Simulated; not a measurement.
# Th2Sb2, a composed functional: a self-consistent calculation at fixed positions

Program: an electronic-structure code (development build), plane waves with its own PAW datasets. The cell is strained, with displaced atoms. It was generated, and needn't be a real material.

## Input

Lengths are in Å, energies in eV and positions fractional. Keys for the starting density, mixing and convergence are left out.

```yaml
crystal:
  lattice:
    - [-3.1539, 6.401894, 3.11279]
    - [3.091013, -0.019931, 3.089764]
    - [3.138015, 3.226471, -0.066932]
  atoms:
    - { symbol: Th, position: [0.014907, 0.113494, 0.851854] }
    - { symbol: Th, position: [0.511437, 0.532326, 0.002007] }
    - { symbol: Sb, position: [0.270059, 0.753006, 0.534522] }
    - { symbol: Sb, position: [0.690576, 0.257823, 0.521617] }
kpoints:
  mp_grid: { grid: [3, 5, 5], shift: [0.5, 0.5, 0.0] }
magnetization:
  spin_polarized: false
scf:
  occupations: { method: fermi_dirac }
  lower_state_search: "off"
hamiltonian:
  pseudopotentials: { kind: paw }
  xc: { exchange: r2scan, correlation: pbesol }
basis:
  ecutwfc: 500
```

## Result

- Free energy: -39539.9114 eV per cell, -9884.9778 eV per atom (its zero depends on the PAW datasets)
- Energy extrapolated to zero smearing: -39539.8591 eV per cell
- Valence electrons: 54
- k-points at the start of the run: 38
- Spin: not polarised

Electrons near each atom are the smooth valence density's integral over a sphere (radii in Å: Th 1.40, Sb 1.40). The spheres may overlap, only waves up to 11 Å⁻¹ are summed, and the values aren't ionic charges.

| Atom | Electrons |
|---|---|
| Th 1 | 8.48 |
| Th 2 | 8.65 |
| Sb 3 | 13.50 |
| Sb 4 | 13.51 |

Long-wave Fourier components of the smooth valence density, as its integral over the cell times exp(-iG·r), in electrons:

| h k l | d, Å | Re | Im |
|---|---|---|---|
| 1 0 0 | 7.301 | -6.73 | -1.03 |
| 1 0 1 | 3.894 | 4.21 | 4.56 |
| 0 1 0 | 3.772 | -1.67 | -2.50 |
| 0 1 1 | 3.757 | -0.62 | 2.52 |
| 0 0 1 | 3.705 | -12.0 | 7.97 |
| 2 0 0 | 3.651 | -7.25 | -6.28 |
| 1 -1 0 | 3.631 | -10.2 | 0.61 |
| 1 1 1 | 3.601 | -9.62 | 0.86 |
| 2 0 1 | 3.218 | 23.7 | 3.37 |
| 1 -1 -1 | 3.130 | 24.9 | 5.27 |
| 1 1 0 | 3.128 | 24.6 | -2.39 |
| 1 0 -1 | 2.920 | 1.69 | -1.79 |
| 2 -1 0 | 2.899 | 7.70 | 3.91 |
| 2 1 1 | 2.876 | 8.78 | 1.63 |

This state isn't known to be the ground state.
